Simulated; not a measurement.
# Bi2Na6, PBE: a self-consistent calculation at fixed positions

Program: an electronic-structure code (development build), plane waves with its own PAW datasets. The cell is strained, with displaced atoms. It was generated, and needn't be a real material.

## Input

Lengths are in Å, energies in eV and positions fractional. Keys for the starting density, mixing and convergence are left out.

```yaml
crystal:
  lattice:
    - [5.458624, 0.061055, 0.041672]
    - [-2.676436, 4.666266, -0.004248]
    - [0.073851, 0.033944, 9.704503]
  atoms:
    - { symbol: Bi, position: [0.319144, 0.666137, 0.258004] }
    - { symbol: Bi, position: [0.659343, 0.305217, 0.730809] }
    - { symbol: Na, position: [0.992186, 0.976476, 0.241296] }
    - { symbol: Na, position: [0.990251, 0.986204, 0.725915] }
    - { symbol: Na, position: [0.303073, 0.602007, 0.609581] }
    - { symbol: Na, position: [0.683055, 0.342977, 0.083822] }
    - { symbol: Na, position: [0.299788, 0.645762, 0.922523] }
    - { symbol: Na, position: [0.739597, 0.335449, 0.4231] }
kpoints:
  mp_grid: { grid: [4, 4, 2], shift: [0.5, 0.0, 0.0] }
magnetization:
  spin_polarized: false
scf:
  occupations: { method: gaussian, width: 0.0152 }
  lower_state_search: "off"
hamiltonian:
  pseudopotentials: { kind: paw }
  xc: pbe
basis:
  ecutwfc: 420
```

## Result

- Free energy: -33714.4052 eV per cell, -4214.3006 eV per atom (its zero depends on the PAW datasets)
- Energy extrapolated to zero smearing: -33714.4052 eV per cell
- Valence electrons: 84
- k-points at the start of the run: 16
- Spin: not polarised

Electrons near each atom are the smooth valence density's integral over a sphere (radii in Å: Bi 1.40, Na 1.40). The spheres may overlap, only waves up to 11 Å⁻¹ are summed, and the values aren't ionic charges.

| Atom | Electrons |
|---|---|
| Bi 1 | 12.92 |
| Bi 2 | 12.94 |
| Na 3 | 8.30 |
| Na 4 | 8.29 |
| Na 5 | 8.27 |
| Na 6 | 8.22 |
| Na 7 | 8.22 |
| Na 8 | 8.28 |

Long-wave Fourier components of the smooth valence density, as its integral over the cell times exp(-iG·r), in electrons:

| h k l | d, Å | Re | Im |
|---|---|---|---|
| 0 0 1 | 9.704 | -2.46 | 0.97 |
| 0 0 2 | 4.852 | -24.0 | -6.33 |
| 1 0 0 | 4.765 | -4.29 | 0.20 |
| 0 1 0 | 4.696 | -13.4 | -1.41 |
| 1 -1 0 | 4.673 | -15.3 | 2.13 |
| 1 0 1 | 4.306 | -6.43 | -4.40 |
| 1 0 -1 | 4.249 | 2.03 | 0.01 |
| 0 1 1 | 4.238 | 8.46 | 2.45 |
| 1 -1 1 | 4.226 | 4.52 | -0.12 |
| 0 1 -1 | 4.216 | -7.57 | 3.13 |
| 1 -1 -1 | 4.195 | -3.73 | -2.23 |
| 1 0 2 | 3.428 | -6.83 | 2.63 |
| 0 1 2 | 3.386 | -16.5 | -3.63 |
| 1 -1 2 | 3.382 | -13.5 | -4.90 |

This state isn't known to be the ground state.
